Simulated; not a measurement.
# Nd2Cs2Cd2Se6, PBE: a self-consistent calculation at fixed positions

Program: an electronic-structure code (development build), plane waves with its own PAW datasets. The cell is a known structure type with other elements put in, then strained and with its atoms displaced. It was generated, and needn't be a real material.

## Input

Lengths are in Å, energies in eV and positions fractional. Keys for the starting density, mixing and convergence are left out.

```yaml
crystal:
  lattice:
    - [4.174766, 0.002857, 0.10046]
    - [2.082096, -8.038771, 0.08828]
    - [-0.261922, 0.053618, -10.986094]
  atoms:
    - { symbol: Nd, position: [0.00884, 0.998033, 0.003951] }
    - { symbol: Nd, position: [0.992317, 0.003525, 0.499381] }
    - { symbol: Cs, position: [0.749306, 0.520732, 0.754406] }
    - { symbol: Cs, position: [0.25897, 0.476022, 0.252291] }
    - { symbol: Cd, position: [0.450604, 0.092847, 0.748787] }
    - { symbol: Cd, position: [0.534375, 0.922635, 0.255369] }
    - { symbol: Se, position: [0.373894, 0.243006, 0.962043] }
    - { symbol: Se, position: [0.598263, 0.760928, 0.450926] }
    - { symbol: Se, position: [0.625373, 0.758138, 0.04518] }
    - { symbol: Se, position: [0.349481, 0.249925, 0.545756] }
    - { symbol: Se, position: [0.056613, 0.897349, 0.746294] }
    - { symbol: Se, position: [0.912996, 0.113704, 0.246836] }
kpoints:
  mp_grid: { grid: [5, 3, 2], shift: [0.0, 0.5, 0.0] }
magnetization:
  spin_polarized: false
scf:
  occupations: { method: fermi_dirac }
  lower_state_search: "off"
hamiltonian:
  pseudopotentials: { kind: paw }
  xc: pbe
basis:
  ecutwfc: 420
```

## Result

- Free energy: -75339.3162 eV per cell, -6278.2764 eV per atom (its zero depends on the PAW datasets)
- Energy extrapolated to zero smearing: -75338.6611 eV per cell
- Valence electrons: 182
- k-points at the start of the run: 16
- Spin: not polarised

Electrons near each atom are the smooth valence density's integral over a sphere (radii in Å: Nd 1.40, Cs 1.40, Cd 1.40, Se 1.40). The spheres may overlap, only waves up to 11 Å⁻¹ are summed, and the values aren't ionic charges.

| Atom | Electrons |
|---|---|
| Nd 1 | 11.55 |
| Nd 2 | 11.56 |
| Cs 3 | 6.70 |
| Cs 4 | 6.70 |
| Cd 5 | 18.90 |
| Cd 6 | 18.93 |
| Se 7 | 15.07 |
| Se 8 | 15.10 |
| Se 9 | 15.07 |
| Se 10 | 15.09 |
| Se 11 | 15.16 |
| Se 12 | 15.19 |

Long-wave Fourier components of the smooth valence density, as its integral over the cell times exp(-iG·r), in electrons:

| h k l | d, Å | Re | Im |
|---|---|---|---|
| 0 0 1 | 10.976 | -0.43 | -1.36 |
| 0 1 0 | 8.040 | 67.8 | -2.69 |
| 0 1 -1 | 6.516 | -14.7 | 0.73 |
| 0 1 1 | 6.456 | 13.9 | -1.17 |
| 0 0 2 | 5.488 | -5.84 | -0.87 |
| 0 1 -2 | 4.553 | -15.1 | 1.72 |
| 0 1 2 | 4.513 | -19.8 | 0.63 |
| 1 0 0 | 4.039 | -26.1 | -2.33 |
| 1 1 0 | 4.036 | -26.4 | -0.99 |
| 0 2 0 | 4.020 | -4.02 | 0.11 |
| 1 1 -1 | 3.849 | 14.3 | 2.34 |
| 1 0 -1 | 3.846 | -19.4 | -0.66 |
| 0 2 -1 | 3.787 | -6.49 | -1.41 |
| 0 2 1 | 3.763 | 5.31 | -2.13 |

This state isn't known to be the ground state.
